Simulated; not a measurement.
# PtHf, r2SCAN with spin-orbit coupling: a self-consistent calculation at fixed positions

Program: an electronic-structure code (development build), plane waves with its own PAW datasets. The cell is a known structure type with other elements put in, at an estimated volume. It was generated, and needn't be a real material.

## Input

Lengths are in Å, energies in eV and positions fractional. Keys for the starting density, mixing and convergence are left out.

```yaml
crystal:
  lattice:
    - [3.299125, 0.0, 0.0]
    - [0.0, 3.299125, 0.0]
    - [0.0, 0.0, 3.299125]
  atoms:
    - { symbol: Pt, position: [0.5, 0.5, 0.5] }
    - { symbol: Hf, position: [0.0, 0.0, 0.0] }
kpoints:
  mp_grid: { grid: [6, 6, 6], shift: [0.5, 0.5, 0.5] }
magnetization:
  noncollinear: true
  spin_orbit: true
scf:
  occupations: { method: methfessel_paxton, width: 0.127 }
hamiltonian:
  pseudopotentials: { kind: paw_fr }
  xc: r2scan
basis:
  ecutwfc: 500
```

## Result

- Free energy: -28221.4924 eV per cell, -14110.7462 eV per atom (its zero depends on the PAW datasets)
- Energy extrapolated to zero smearing: -28221.4915 eV per cell
- Valence electrons: 44
- k-points at the start of the run: 10
- Spin: spinor wavefunctions, with every site's spin moment under 0.01 μB

Electrons near each atom are the smooth valence density's integral over a sphere (radii in Å: Pt 1.40, Hf 1.40). The spheres may overlap, only waves up to 11 Å⁻¹ are summed, and the values aren't ionic charges.

| Atom | Electrons |
|---|---|
| Pt 1 | 17.18 |
| Hf 2 | 23.97 |

Long-wave Fourier components of the smooth valence density, as its integral over the cell times exp(-iG·r), in electrons:

| h k l | d, Å | Re | Im |
|---|---|---|---|
| 0 0 1 | 3.299 | 6.56 | 0.00 |
| 0 1 0 | 3.299 | 6.56 | 0.00 |
| 1 0 0 | 3.299 | 6.56 | 0.00 |
| 0 1 1 | 2.333 | 22.3 | 0.00 |
| 0 1 -1 | 2.333 | 22.3 | 0.00 |
| 1 0 1 | 2.333 | 22.3 | 0.00 |
| 1 0 -1 | 2.333 | 22.3 | 0.00 |
| 1 1 0 | 2.333 | 22.3 | 0.00 |
| 1 -1 0 | 2.333 | 22.3 | 0.00 |
| 1 1 1 | 1.905 | 5.76 | 0.00 |
| 1 1 -1 | 1.905 | 5.76 | 0.00 |
| 1 -1 1 | 1.905 | 5.76 | 0.00 |
| 1 -1 -1 | 1.905 | 5.76 | 0.00 |
| 0 0 2 | 1.650 | 13.5 | 0.00 |

This state isn't known to be the ground state.
